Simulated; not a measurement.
# Ge4Cu2Fe4, PBE: a self-consistent calculation at fixed positions

Program: an electronic-structure code (development build), plane waves with its own PAW datasets. The cell is strained, with displaced atoms. It was generated, and needn't be a real material.

## Input

Lengths are in Å, energies in eV and positions fractional. Keys for the starting density, mixing and convergence are left out.

```yaml
crystal:
  lattice:
    - [5.047214, 0.112947, -0.102634]
    - [0.090077, 4.058083, -0.108815]
    - [-0.139725, -0.185753, 6.635801]
  atoms:
    - { symbol: Ge, position: [0.202525, 0.486827, 0.809447] }
    - { symbol: Ge, position: [0.775376, 0.484122, 0.209278] }
    - { symbol: Cu, position: [0.986037, 0.002766, 0.974633] }
    - { symbol: Cu, position: [0.478645, 0.018351, 0.018] }
    - { symbol: Fe, position: [0.272381, 0.495541, 0.145272] }
    - { symbol: Fe, position: [0.715097, 0.479532, 0.83261] }
    - { symbol: Fe, position: [0.994525, 0.527588, 0.485121] }
    - { symbol: Fe, position: [0.486804, 0.529002, 0.509165] }
    - { symbol: Ge, position: [0.253882, 0.964697, 0.382318] }
    - { symbol: Ge, position: [0.753263, 0.011519, 0.626125] }
kpoints:
  mp_grid: { grid: [4, 5, 3], shift: [0.0, 0.5, 0.5] }
magnetization:
  spin_polarized: false
scf:
  occupations: { method: fermi_dirac }
  lower_state_search: "off"
hamiltonian:
  pseudopotentials: { kind: paw }
  xc: pbe
basis:
  ecutwfc: 420
```

## Result

- Free energy: -48351.4576 eV per cell, -4835.1458 eV per atom (its zero depends on the PAW datasets)
- Energy extrapolated to zero smearing: -48351.2796 eV per cell
- Valence electrons: 158
- k-points at the start of the run: 31
- Spin: not polarised

Electrons near each atom are the smooth valence density's integral over a sphere (radii in Å: Ge 1.40, Cu 1.40, Fe 1.40). The spheres may overlap, only waves up to 11 Å⁻¹ are summed, and the values aren't ionic charges.

| Atom | Electrons |
|---|---|
| Ge 1 | 13.29 |
| Ge 2 | 13.29 |
| Cu 3 | 18.79 |
| Cu 4 | 18.72 |
| Fe 5 | 16.11 |
| Fe 6 | 16.08 |
| Fe 7 | 16.36 |
| Fe 8 | 16.18 |
| Ge 9 | 13.17 |
| Ge 10 | 13.19 |

Long-wave Fourier components of the smooth valence density, as its integral over the cell times exp(-iG·r), in electrons:

| h k l | d, Å | Re | Im |
|---|---|---|---|
| 0 0 1 | 6.625 | 11.7 | 1.45 |
| 1 0 0 | 5.040 | 0.46 | -1.30 |
| 1 0 -1 | 4.090 | 15.9 | -5.49 |
| 0 1 0 | 4.051 | -20.1 | 0.11 |
| 1 0 1 | 3.937 | -17.5 | 0.60 |
| 0 1 -1 | 3.541 | 17.1 | -10.5 |
| 0 1 1 | 3.377 | 22.7 | -7.90 |
| 0 0 2 | 3.312 | 28.4 | 2.85 |
| 1 1 0 | 3.226 | 4.02 | 1.36 |
| 1 -1 0 | 3.093 | -4.39 | -1.18 |
| 1 1 -1 | 2.981 | 11.5 | -1.63 |
| 1 1 1 | 2.826 | -13.0 | 7.45 |
| 1 -1 1 | 2.821 | -10.0 | 6.20 |
| 1 0 -2 | 2.820 | -10.2 | -17.6 |

This state isn't known to be the ground state.
